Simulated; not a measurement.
# Mo10Rh30, r2SCAN: a self-consistent calculation at fixed positions

Program: an electronic-structure code (development build), plane waves with its own PAW datasets. The cell is a slab in vacuum. It was generated, and needn't be a real material.

## Input

Lengths are in Å, energies in eV and positions fractional. Keys for the starting density, mixing and convergence are left out.

```yaml
crystal:
  lattice:
    - [5.434601, 0.0, 0.0]
    - [2.696364, -4.776868, 0.0]
    - [0.0, 0.0, 36.62393863]
  atoms:
    - { symbol: Mo, position: [0.354588, 0.289851, 0.23208864] }
    - { symbol: Mo, position: [0.416233, 0.274296, 0.35300086] }
    - { symbol: Mo, position: [0.340372, 0.279954, 0.47640828] }
    - { symbol: Mo, position: [0.370849, 0.287305, 0.58688126] }
    - { symbol: Mo, position: [0.36647, 0.292192, 0.70104233] }
    - { symbol: Mo, position: [0.640973, 0.660859, 0.29033885] }
    - { symbol: Mo, position: [0.697373, 0.661159, 0.41424698] }
    - { symbol: Mo, position: [0.686051, 0.621901, 0.53155648] }
    - { symbol: Mo, position: [0.706631, 0.611508, 0.65024208] }
    - { symbol: Mo, position: [0.727154, 0.552727, 0.76768837] }
    - { symbol: Rh, position: [0.863962, 0.834207, 0.23626417] }
    - { symbol: Rh, position: [0.867886, 0.816786, 0.35178061] }
    - { symbol: Rh, position: [0.879061, 0.772908, 0.47378459] }
    - { symbol: Rh, position: [0.857151, 0.794967, 0.58885918] }
    - { symbol: Rh, position: [0.886279, 0.769313, 0.70860006] }
    - { symbol: Rh, position: [0.666995, 0.151163, 0.29384458] }
    - { symbol: Rh, position: [0.690274, 0.131823, 0.41498808] }
    - { symbol: Rh, position: [0.673219, 0.115011, 0.52856307] }
    - { symbol: Rh, position: [0.702274, 0.118036, 0.64949684] }
    - { symbol: Rh, position: [0.73083, 0.043928, 0.76528435] }
    - { symbol: Rh, position: [0.835991, 0.331452, 0.23311491] }
    - { symbol: Rh, position: [0.841295, 0.300452, 0.35156259] }
    - { symbol: Rh, position: [0.830741, 0.314897, 0.47024653] }
    - { symbol: Rh, position: [0.929228, 0.247135, 0.58806669] }
    - { symbol: Rh, position: [0.900057, 0.281708, 0.70411698] }
    - { symbol: Rh, position: [0.20843, 0.083711, 0.2917166] }
    - { symbol: Rh, position: [0.169467, 0.153007, 0.4144078] }
    - { symbol: Rh, position: [0.185699, 0.135654, 0.52840307] }
    - { symbol: Rh, position: [0.216873, 0.121571, 0.65092018] }
    - { symbol: Rh, position: [0.197595, 0.059531, 0.76235228] }
    - { symbol: Rh, position: [0.337963, 0.82398, 0.23520474] }
    - { symbol: Rh, position: [0.322773, 0.825328, 0.35097899] }
    - { symbol: Rh, position: [0.402332, 0.757749, 0.47271687] }
    - { symbol: Rh, position: [0.379048, 0.784113, 0.59243205] }
    - { symbol: Rh, position: [0.399943, 0.754374, 0.70488295] }
    - { symbol: Rh, position: [0.215976, 0.632713, 0.29020953] }
    - { symbol: Rh, position: [0.148247, 0.693669, 0.41526744] }
    - { symbol: Rh, position: [0.216052, 0.599107, 0.52912594] }
    - { symbol: Rh, position: [0.200622, 0.608743, 0.64669823] }
    - { symbol: Rh, position: [0.21473, 0.596144, 0.76791136] }
kpoints:
  mp_grid: { grid: [4, 4, 1], shift: [0.5, 0.0, 0.0] }
magnetization:
  spin_polarized: false
scf:
  occupations: { method: fermi_dirac }
  lower_state_search: "off"
hamiltonian:
  pseudopotentials: { kind: paw }
  xc: r2scan
efield:
  axis: 3
  dipole_correction: true
  amplitude: -0.195
basis:
  ecutwfc: 500
```

## Result

- Free energy: -242128.7721 eV per cell, -6053.2193 eV per atom (its zero depends on the PAW datasets)
- Energy extrapolated to zero smearing: -242128.1364 eV per cell
- Valence electrons: 650
- k-points at the start of the run: 8
- Spin: not polarised

Electrons near each atom are the smooth valence density's integral over a sphere (radii in Å: Mo 1.40, Rh 1.40). The spheres may overlap, only waves up to 11 Å⁻¹ are summed, and the values aren't ionic charges.

| Atom | Electrons |
|---|---|
| Mo 1 | 12.50 |
| Mo 2 | 12.79 |
| Mo 3 | 12.98 |
| Mo 4 | 12.79 |
| Mo 5 | 12.93 |
| Mo 6 | 12.96 |
| Mo 7 | 12.76 |
| Mo 8 | 12.80 |
| Mo 9 | 12.84 |
| Mo 10 | 12.47 |
| Rh 11 | 16.37 |
| Rh 12 | 16.54 |
| Rh 13 | 16.70 |
| Rh 14 | 16.52 |
| Rh 15 | 16.58 |
| Rh 16 | 16.65 |
| Rh 17 | 16.61 |
| Rh 18 | 16.68 |
| Rh 19 | 16.59 |
| Rh 20 | 16.32 |
| Rh 21 | 16.29 |
| Rh 22 | 16.54 |
| Rh 23 | 16.70 |
| Rh 24 | 16.56 |
| Rh 25 | 16.71 |
| Rh 26 | 16.76 |
| Rh 27 | 16.47 |
| Rh 28 | 16.73 |
| Rh 29 | 16.78 |
| Rh 30 | 16.36 |
| Rh 31 | 16.58 |
| Rh 32 | 16.55 |
| Rh 33 | 16.72 |
| Rh 34 | 16.57 |
| Rh 35 | 16.62 |
| Rh 36 | 16.74 |
| Rh 37 | 16.57 |
| Rh 38 | 16.70 |
| Rh 39 | 16.65 |
| Rh 40 | 16.29 |

Long-wave Fourier components of the smooth valence density, as the integral over the cell of the density times exp(-iG·r), in electrons:

| h k l | d, Å | Re | Im |
|---|---|---|---|
| 0 0 1 | 36.624 | -337 | 2.25 |
| 0 0 2 | 18.312 | -94.0 | -5.43 |
| 0 0 3 | 12.208 | 74.2 | 4.05 |
| 0 0 4 | 9.156 | 90.1 | 4.45 |
| 0 0 5 | 7.325 | -21.3 | -10.4 |
| 0 0 6 | 6.104 | -54.9 | 4.49 |
| 0 0 7 | 5.232 | -24.4 | 5.36 |
| 0 1 0 | 4.777 | 24.8 | 10.7 |
| 0 1 1 | 4.737 | -9.54 | -12.6 |
| 0 1 -1 | 4.737 | -10.7 | 9.46 |
| 1 0 0 | 4.733 | 12.3 | -5.14 |
| 1 1 0 | 4.715 | 20.9 | 0.45 |
| 1 0 1 | 4.694 | -0.74 | 10.3 |
| 1 0 -1 | 4.694 | -10.3 | -7.54 |

This state isn't known to be the ground state.
